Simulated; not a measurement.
# Y2Se2, PBE: a self-consistent calculation at fixed positions

Program: an electronic-structure code (development build), plane waves with its own PAW datasets. The cell is a known structure type with other elements put in, then strained and with its atoms displaced. It was generated, and needn't be a real material.

## Input

Lengths are in Å, energies in eV and positions fractional. Keys for the starting density, mixing and convergence are left out.

```yaml
crystal:
  lattice:
    - [1.903527, 3.315273, -0.03659]
    - [-1.988825, 3.36452, -0.111541]
    - [0.13099, -0.149468, 6.497096]
  atoms:
    - { symbol: "Y", position: [0.988978, 0.985644, 0.990678] }
    - { symbol: "Y", position: [0.003259, 0.986927, 0.494201] }
    - { symbol: Se, position: [0.342957, 0.348987, 0.243774] }
    - { symbol: Se, position: [0.678071, 0.674442, 0.736326] }
kpoints:
  mp_grid: { grid: [5, 5, 3], shift: [0.5, 0.0, 0.5] }
magnetization:
  spin_polarized: false
scf:
  occupations: { method: fermi_dirac }
  lower_state_search: "off"
hamiltonian:
  pseudopotentials: { kind: paw }
  xc: pbe
basis:
  ecutwfc: 420
```

## Result

- Free energy: -18641.3700 eV per cell, -4660.3425 eV per atom (its zero depends on the PAW datasets)
- Energy extrapolated to zero smearing: -18641.3408 eV per cell
- Valence electrons: 54
- k-points at the start of the run: 38
- Spin: not polarised

Electrons near each atom are the smooth valence density's integral over a sphere (radii in Å: Y 1.40, Se 1.40). The spheres may overlap, only waves up to 11 Å⁻¹ are summed, and the values aren't ionic charges.

| Atom | Electrons |
|---|---|
| Y 1 | 9.16 |
| Y 2 | 9.19 |
| Se 3 | 15.37 |
| Se 4 | 15.40 |

Long-wave Fourier components of the smooth valence density, as its integral over the cell times exp(-iG·r), in electrons:

| h k l | d, Å | Re | Im |
|---|---|---|---|
| 0 0 1 | 6.489 | -0.69 | 0.16 |
| 0 1 0 | 3.396 | -0.12 | 1.97 |
| 1 1 0 | 3.337 | 0.71 | 2.91 |
| 1 0 0 | 3.325 | 0.41 | 1.06 |
| 0 0 2 | 3.244 | -11.4 | -1.79 |
| 0 1 -1 | 3.081 | 19.1 | -2.70 |
| 1 1 -1 | 3.022 | -18.6 | 4.23 |
| 1 0 1 | 2.973 | -18.7 | 0.67 |
| 1 0 -1 | 2.946 | 18.9 | -2.09 |
| 0 1 1 | 2.942 | -18.2 | 0.37 |
| 1 1 1 | 2.915 | 18.8 | -0.87 |
| 0 1 -2 | 2.415 | 16.6 | -1.84 |
| 1 1 -2 | 2.379 | 16.9 | -2.39 |
| 1 0 2 | 2.335 | 17.0 | 1.46 |

This state isn't known to be the ground state.
